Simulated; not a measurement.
# H4PdNa2, PBE with spin-orbit coupling: a self-consistent calculation at fixed positions

Program: an electronic-structure code (development build), plane waves with its own PAW datasets. The cell is a known structure type with other elements put in, at an estimated volume. It was generated, and needn't be a real material.

## Input

Lengths are in Å, energies in eV and positions fractional. Keys for the starting density, mixing and convergence are left out.

```yaml
crystal:
  lattice:
    - [-2.643919, 2.643919, 3.411508]
    - [2.643919, -2.643919, 3.411508]
    - [2.643919, 2.643919, -3.411508]
  atoms:
    - { symbol: H, position: [0.214, 0.214, 0.428] }
    - { symbol: H, position: [0.214, 0.786, 0.0] }
    - { symbol: H, position: [0.786, 0.786, 0.572] }
    - { symbol: H, position: [0.786, 0.214, 0.0] }
    - { symbol: Pd, position: [0.0, 0.0, 0.0], spin: 1, spin_axis: [0.52236, 0.52236, -0.67401] }
    - { symbol: Na, position: [0.75, 0.25, 0.5] }
    - { symbol: Na, position: [0.25, 0.75, 0.5] }
kpoints:
  mp_grid: { grid: [4, 4, 5], shift: [0.0, 0.0, 0.0] }
magnetization:
  noncollinear: true
  spin_orbit: true
scf:
  occupations: { method: fermi_dirac }
hamiltonian:
  pseudopotentials: { kind: paw_fr }
  xc: pbe
basis:
  ecutwfc: 420
```

## Result

- Free energy: -10013.0030 eV per cell, -1430.4290 eV per atom (its zero depends on the PAW datasets)
- Energy extrapolated to zero smearing: -10013.0030 eV per cell
- Valence electrons: 40
- k-points at the start of the run: 27
- Spin: spinor wavefunctions, with every site's spin moment under 0.01 μB

Electrons near each atom are the smooth valence density's integral over a sphere (radii in Å: H 0.66, Pd 1.40, Na 1.40). The spheres may overlap, only waves up to 11 Å⁻¹ are summed, and the values aren't ionic charges.

| Atom | Electrons |
|---|---|
| H 1 | 0.71 |
| H 2 | 0.71 |
| H 3 | 0.71 |
| H 4 | 0.71 |
| Pd 5 | 17.84 |
| Na 6 | 8.24 |
| Na 7 | 8.24 |

Long-wave Fourier components of the smooth valence density, as its integral over the cell times exp(-iG·r), in electrons:

| h k l | d, Å | Re | Im |
|---|---|---|---|
| 0 1 0 | 4.180 | 15.0 | 0.00 |
| 0 1 -1 | 4.180 | 15.0 | 0.00 |
| 1 0 0 | 4.180 | 15.0 | 0.00 |
| 1 0 -1 | 4.180 | 15.0 | 0.00 |
| 0 0 1 | 3.739 | -0.81 | 0.00 |
| 1 -1 0 | 3.739 | -0.81 | 0.00 |
| 1 1 -1 | 3.412 | 1.98 | 0.00 |
| 1 -1 1 | 2.644 | 20.6 | 0.00 |
| 1 -1 -1 | 2.644 | 20.6 | 0.00 |
| 0 2 -1 | 2.520 | 22.3 | 0.00 |
| 1 1 0 | 2.520 | 22.3 | 0.00 |
| 1 1 -2 | 2.520 | 22.3 | 0.00 |
| 2 0 -1 | 2.520 | 22.3 | 0.00 |
| 0 1 -2 | 2.234 | 8.08 | 0.00 |

This state isn't known to be the ground state.
